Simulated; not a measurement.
# Cu3Si2Yb2, r2SCAN: a self-consistent calculation at fixed positions

Program: an electronic-structure code (development build), plane waves with its own PAW datasets. The cell is a known structure type with other elements put in, at an estimated volume. It was generated, and needn't be a real material.

## Input

Lengths are in Å, energies in eV and positions fractional. Keys for the starting density, mixing and convergence are left out.

```yaml
crystal:
  lattice:
    - [0.0, 3.94413541, 0.0]
    - [4.97136511, -1.9720672, 0.0]
    - [1.24269067, 0.0, -6.32821587]
  atoms:
    - { symbol: Cu, position: [0.0, 0.0, 0.0] }
    - { symbol: Cu, position: [0.306, 0.612, 0.8662] }
    - { symbol: Cu, position: [0.694, 0.388, 0.1338] }
    - { symbol: Si, position: [0.0931, 0.1862, 0.3596] }
    - { symbol: Si, position: [0.9069, 0.8138, 0.6404] }
    - { symbol: Yb, position: [0.61976, 0.23952, 0.67775] }
    - { symbol: Yb, position: [0.38024, 0.76048, 0.32225] }
kpoints:
  mp_grid: { grid: [5, 4, 3], shift: [0.0, 0.5, 0.5] }
magnetization:
  spin_polarized: false
scf:
  occupations: { method: cold, width: 0.041 }
  lower_state_search: standard
hamiltonian:
  pseudopotentials: { kind: paw }
  xc: r2scan
basis:
  ecutwfc: 500
```

## Result

- Free energy: -48785.1132 eV per cell, -6969.3019 eV per atom (its zero depends on the PAW datasets)
- Energy extrapolated to zero smearing: -48785.1130 eV per cell
- Valence electrons: 113
- k-points at the start of the run: 30
- Spin: not polarised

Electrons near each atom are the smooth valence density's integral over a sphere (radii in Å: Cu 1.40, Si 1.40, Yb 1.40). The spheres may overlap, only waves up to 11 Å⁻¹ are summed, and the values aren't ionic charges.

| Atom | Electrons |
|---|---|
| Cu 1 | 18.42 |
| Cu 2 | 18.46 |
| Cu 3 | 18.46 |
| Si 4 | 3.56 |
| Si 5 | 3.56 |
| Yb 6 | 22.13 |
| Yb 7 | 22.13 |

Long-wave Fourier components of the smooth valence density, as its integral over the cell times exp(-iG·r), in electrons:

| h k l | d, Å | Re | Im |
|---|---|---|---|
| 0 0 1 | 6.328 | 18.6 | 0.00 |
| 0 1 0 | 4.878 | -4.29 | 0.00 |
| 0 1 1 | 4.283 | 13.3 | 0.00 |
| 1 0 0 | 3.657 | -18.8 | 0.00 |
| 1 -1 0 | 3.657 | -18.8 | 0.00 |
| 0 1 -1 | 3.547 | -16.9 | 0.00 |
| 1 0 1 | 3.270 | 16.6 | 0.00 |
| 1 -1 -1 | 3.270 | 16.6 | 0.00 |
| 0 0 2 | 3.164 | -9.64 | 0.00 |
| 1 0 -1 | 3.071 | 18.2 | 0.00 |
| 1 -1 1 | 3.071 | 18.2 | 0.00 |
| 0 1 2 | 2.924 | -26.8 | 0.00 |
| 1 1 0 | 2.509 | 54.7 | 0.00 |
| 1 -2 0 | 2.509 | 54.7 | 0.00 |

This state isn't known to be the ground state.
